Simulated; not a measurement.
# Zr2N, r2SCAN: a self-consistent calculation at fixed positions

Program: an electronic-structure code (development build), plane waves with its own PAW datasets. The cell is a known structure type with other elements put in, then strained and with its atoms displaced. It was generated, and needn't be a real material.

## Input

Lengths are in Å, energies in eV and positions fractional. Keys for the starting density, mixing and convergence are left out.

```yaml
crystal:
  lattice:
    - [1.575892, 2.920924, -0.078868]
    - [-1.636727, 2.956048, -0.050534]
    - [-1.665849, 0.866794, 5.675402]
  atoms:
    - { symbol: Zr, position: [0.383516, 0.432917, 0.811394] }
    - { symbol: Zr, position: [0.723527, 0.598827, 0.207495] }
    - { symbol: "N", position: [0.98618, 0.026444, 0.033392] }
kpoints:
  mp_grid: { grid: [7, 7, 3], shift: [0.5, 0.0, 0.0] }
magnetization:
  spin_polarized: false
scf:
  occupations: { method: fermi_dirac }
  lower_state_search: "off"
hamiltonian:
  pseudopotentials: { kind: paw }
  xc: r2scan
basis:
  ecutwfc: 500
```

## Result

- Free energy: -8777.0487 eV per cell, -2925.6829 eV per atom (its zero depends on the PAW datasets)
- Energy extrapolated to zero smearing: -8777.0112 eV per cell
- Valence electrons: 29
- k-points at the start of the run: 74
- Spin: not polarised

Electrons near each atom are the smooth valence density's integral over a sphere (radii in Å: Zr 1.40, N 1.02). The spheres may overlap, only waves up to 11 Å⁻¹ are summed, and the values aren't ionic charges.

| Atom | Electrons |
|---|---|
| Zr 1 | 10.42 |
| Zr 2 | 10.38 |
| N 3 | 5.22 |

Long-wave Fourier components of the smooth valence density, as its integral over the cell times exp(-iG·r), in electrons:

| h k l | d, Å | Re | Im |
|---|---|---|---|
| 0 0 1 | 5.678 | 10.5 | -1.28 |
| 1 1 0 | 2.915 | 3.09 | -0.20 |
| 0 0 2 | 2.839 | -5.55 | -0.33 |
| 0 1 1 | 2.803 | 5.00 | -1.47 |
| 1 0 0 | 2.739 | -1.76 | 2.01 |
| 1 1 1 | 2.738 | -5.73 | 3.84 |
| 0 1 0 | 2.702 | -5.74 | 0.38 |
| 1 0 -1 | 2.683 | -6.72 | 3.74 |
| 1 1 -1 | 2.470 | 10.9 | -2.76 |
| 0 1 2 | 2.359 | 10.6 | -3.39 |
| 1 0 1 | 2.296 | 7.57 | -2.39 |
| 1 0 -2 | 2.200 | 0.98 | 1.57 |
| 0 1 -1 | 2.189 | -3.25 | 0.34 |
| 1 1 2 | 2.176 | -1.68 | 1.23 |

This state isn't known to be the ground state.
